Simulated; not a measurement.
# PbSe, PBE: a self-consistent calculation at fixed positions

Program: an electronic-structure code (development build), plane waves with its own PAW datasets. The cell is a known structure type with other elements put in, at an estimated volume. It was generated, and needn't be a real material.

## Input

Lengths are in Å, energies in eV and positions fractional. Keys for the starting density, mixing and convergence are left out.

```yaml
crystal:
  lattice:
    - [0.0, 3.031678, 3.031678]
    - [3.031678, 0.0, 3.031678]
    - [3.031678, 3.031678, 0.0]
  atoms:
    - { symbol: Pb, position: [0.0, 0.0, 0.0] }
    - { symbol: Se, position: [0.5, 0.5, 0.5] }
kpoints:
  mp_grid: { grid: [5, 5, 5], shift: [0.0, 0.0, 0.0] }
magnetization:
  spin_polarized: false
scf:
  occupations: { method: fermi_dirac }
  lower_state_search: "off"
hamiltonian:
  pseudopotentials: { kind: paw }
  xc: pbe
basis:
  ecutwfc: 420
```

## Result

- Free energy: -17376.5838 eV per cell, -8688.2919 eV per atom (its zero depends on the PAW datasets)
- Energy extrapolated to zero smearing: -17376.5834 eV per cell
- Valence electrons: 30
- k-points at the start of the run: 10
- Spin: not polarised

Electrons near each atom are the smooth valence density's integral over a sphere (radii in Å: Pb 1.40, Se 1.40). The spheres may overlap, only waves up to 11 Å⁻¹ are summed, and the values aren't ionic charges.

| Atom | Electrons |
|---|---|
| Pb 1 | 11.88 |
| Se 2 | 14.98 |

Long-wave Fourier components of the smooth valence density, as its integral over the cell times exp(-iG·r), in electrons:

| h k l | d, Å | Re | Im |
|---|---|---|---|
| 0 0 1 | 3.501 | -3.37 | 0.00 |
| 0 1 0 | 3.501 | -3.37 | 0.00 |
| 1 0 0 | 3.501 | -3.37 | 0.00 |
| 1 1 1 | 3.501 | -3.37 | 0.00 |
| 0 1 1 | 3.032 | 18.5 | 0.00 |
| 1 0 1 | 3.032 | 18.5 | 0.00 |
| 1 1 0 | 3.032 | 18.5 | 0.00 |
| 0 1 -1 | 2.144 | 13.1 | 0.00 |
| 1 0 -1 | 2.144 | 13.1 | 0.00 |
| 1 1 2 | 2.144 | 13.1 | 0.00 |
| 1 -1 0 | 2.144 | 13.1 | 0.00 |
| 1 2 1 | 2.144 | 13.1 | 0.00 |
| 2 1 1 | 2.144 | 13.1 | 0.00 |
| 0 1 2 | 1.828 | -3.42 | 0.00 |

This state isn't known to be the ground state.
